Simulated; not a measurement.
# Al2N6Ti8, PBE: a self-consistent calculation at fixed positions

Program: an electronic-structure code (development build), plane waves with its own PAW datasets. The cell matches entry 1526338 of the Crystallography Open Database, at 0.982 times its volume per atom.

## Input

Lengths are in Å, energies in eV and positions fractional. Keys for the starting density, mixing and convergence are left out.

```yaml
crystal:
  lattice:
    - [1.486361, 2.574451, 0.0]
    - [-1.486361, 2.574451, 0.0]
    - [0.0, 0.0, 23.253032]
  atoms:
    - { symbol: Al, position: [0.3333, 0.3334, 0.25] }
    - { symbol: Al, position: [0.6666, 0.6667, 0.75] }
    - { symbol: "N", position: [0.0, 0.0, 0.0] }
    - { symbol: "N", position: [0.0, 0.0, 0.5] }
    - { symbol: Ti, position: [0.0, 0.0, 0.1547] }
    - { symbol: Ti, position: [0.0, 0.0, 0.6547] }
    - { symbol: Ti, position: [0.0, 0.0, 0.3453] }
    - { symbol: Ti, position: [0.0, 0.0, 0.8453] }
    - { symbol: Ti, position: [0.3333, 0.3334, 0.0542] }
    - { symbol: Ti, position: [0.6666, 0.6667, 0.5542] }
    - { symbol: Ti, position: [0.3333, 0.3334, 0.4458] }
    - { symbol: Ti, position: [0.6667, 0.6667, 0.9458] }
    - { symbol: "N", position: [0.6667, 0.6666, 0.10496] }
    - { symbol: "N", position: [0.3334, 0.3333, 0.60496] }
    - { symbol: "N", position: [0.6667, 0.6666, 0.39504] }
    - { symbol: "N", position: [0.3333, 0.3333, 0.89504] }
kpoints:
  mp_grid: { grid: [7, 7, 1], shift: [0.0, 0.0, 0.5] }
magnetization:
  spin_polarized: false
scf:
  occupations: { method: fermi_dirac }
  lower_state_search: "off"
hamiltonian:
  pseudopotentials: { kind: paw }
  xc: pbe
basis:
  ecutwfc: 420
```

## Result

- Free energy: -23399.8529 eV per cell, -1462.4908 eV per atom (its zero depends on the PAW datasets)
- Energy extrapolated to zero smearing: -23399.7793 eV per cell
- Valence electrons: 132
- k-points at the start of the run: 25
- Spin: not polarised

Electrons near each atom are the smooth valence density's integral over a sphere (radii in Å: Al 1.40, N 1.02, Ti 1.40). The spheres may overlap, only waves up to 11 Å⁻¹ are summed, and the values aren't ionic charges.

| Atom | Electrons |
|---|---|
| Al 1 | 2.22 |
| Al 2 | 2.22 |
| N 3 | 5.03 |
| N 4 | 5.03 |
| Ti 5 | 11.44 |
| Ti 6 | 11.44 |
| Ti 7 | 11.44 |
| Ti 8 | 11.44 |
| Ti 9 | 11.73 |
| Ti 10 | 11.73 |
| Ti 11 | 11.73 |
| Ti 12 | 11.73 |
| N 13 | 5.10 |
| N 14 | 5.10 |
| N 15 | 5.10 |
| N 16 | 5.10 |

Long-wave Fourier components of the smooth valence density, as its integral over the cell times exp(-iG·r), in electrons:

| h k l | d, Å | Re | Im |
|---|---|---|---|
| 0 0 2 | 11.627 | 28.1 | 0.00 |
| 0 0 4 | 5.813 | -24.5 | 0.00 |
| 0 0 6 | 3.876 | 10.4 | 0.00 |
| 0 0 8 | 2.907 | -9.30 | 0.00 |
| 0 1 0 | 2.575 | 12.5 | 0.00 |
| 1 0 0 | 2.575 | 12.5 | 0.00 |
| 1 1 0 | 2.575 | 12.5 | 0.00 |
| 0 1 1 | 2.559 | -1.50 | 0.00 |
| 0 1 -1 | 2.559 | 1.50 | 0.00 |
| 1 0 1 | 2.559 | -1.49 | 0.00 |
| 1 0 -1 | 2.559 | 1.50 | 0.00 |
| 1 1 1 | 2.559 | 1.49 | 0.00 |
| 1 1 -1 | 2.559 | -1.50 | 0.00 |
| 0 1 2 | 2.514 | -14.2 | 0.00 |

This state isn't known to be the ground state.
